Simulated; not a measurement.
# Ge2Hf2S2Cd3Au3La3, r2SCAN: a self-consistent calculation at fixed positions

Program: an electronic-structure code (development build), plane waves with its own PAW datasets. The cell is a stack of two films. It was generated, and needn't be a real material.

## Input

Lengths are in Å, energies in eV and positions fractional. Keys for the starting density, mixing and convergence are left out.

```yaml
crystal:
  lattice:
    - [3.84697, -0.042818, 0.031408]
    - [-0.087091, 8.164236, -0.058678]
    - [0.090709, -0.083319, 11.603972]
  atoms:
    - { symbol: Ge, position: [0.33986, 0.209187, 0.220619] }
    - { symbol: Ge, position: [0.835609, 0.193822, 0.065854] }
    - { symbol: Hf, position: [0.797022, 0.483769, 0.23987] }
    - { symbol: Hf, position: [0.328291, 0.915505, 0.087116] }
    - { symbol: S, position: [0.807142, 0.821737, 0.232764] }
    - { symbol: S, position: [0.261764, 0.569574, 0.070861] }
    - { symbol: Cd, position: [0.940968, 0.158395, 0.387922] }
    - { symbol: Cd, position: [0.918052, 0.017511, 0.879451] }
    - { symbol: Cd, position: [0.882413, 0.655144, 0.721033] }
    - { symbol: Au, position: [0.38213, 0.7712, 0.90119] }
    - { symbol: La, position: [0.45981, 0.978389, 0.618242] }
    - { symbol: La, position: [0.438454, 0.332797, 0.878638] }
    - { symbol: La, position: [0.442194, 0.477298, 0.507489] }
    - { symbol: Au, position: [0.919589, 0.264074, 0.671318] }
    - { symbol: Au, position: [0.928914, 0.772146, 0.445533] }
kpoints:
  mp_grid: { grid: [5, 3, 2], shift: [0.5, 0.5, 0.5] }
magnetization:
  spin_polarized: false
scf:
  occupations: { method: fermi_dirac }
  lower_state_search: "off"
hamiltonian:
  pseudopotentials: { kind: paw }
  xc: r2scan
basis:
  ecutwfc: 500
```

## Result

- Free energy: -124980.4453 eV per cell, -8332.0297 eV per atom (its zero depends on the PAW datasets)
- Energy extrapolated to zero smearing: -124980.3011 eV per cell
- Valence electrons: 242
- k-points at the start of the run: 15
- Spin: not polarised

Electrons near each atom are the smooth valence density's integral over a sphere (radii in Å: Ge 1.40, Hf 1.40, S 1.32, Cd 1.40, Au 1.40, La 1.40). The spheres may overlap, only waves up to 11 Å⁻¹ are summed, and the values aren't ionic charges.

| Atom | Electrons |
|---|---|
| Ge 1 | 13.10 |
| Ge 2 | 13.13 |
| Hf 3 | 23.70 |
| Hf 4 | 23.93 |
| S 5 | 5.39 |
| S 6 | 5.34 |
| Cd 7 | 18.79 |
| Cd 8 | 18.93 |
| Cd 9 | 18.73 |
| Au 10 | 18.01 |
| La 11 | 8.15 |
| La 12 | 8.20 |
| La 13 | 8.17 |
| Au 14 | 17.93 |
| Au 15 | 17.85 |

Long-wave Fourier components of the smooth valence density, as its integral over the cell times exp(-iG·r), in electrons:

| h k l | d, Å | Re | Im |
|---|---|---|---|
| 0 0 1 | 11.602 | 18.2 | -10.3 |
| 0 1 0 | 8.162 | 19.1 | -1.15 |
| 0 1 -1 | 6.720 | 39.4 | 2.34 |
| 0 1 1 | 6.632 | 7.73 | 12.7 |
| 0 0 2 | 5.801 | -11.6 | -1.25 |
| 0 1 -2 | 4.760 | 43.6 | 7.89 |
| 0 1 2 | 4.697 | 23.0 | 25.1 |
| 0 2 0 | 4.081 | -19.0 | -4.70 |
| 0 0 3 | 3.867 | -4.80 | -6.51 |
| 0 2 -1 | 3.867 | 9.17 | 30.7 |
| 1 0 0 | 3.846 | 35.3 | 23.1 |
| 0 2 1 | 3.833 | 22.1 | -0.02 |
| 1 0 1 | 3.668 | -28.8 | -19.0 |
| 1 0 -1 | 3.634 | -25.4 | -30.6 |

This state isn't known to be the ground state.
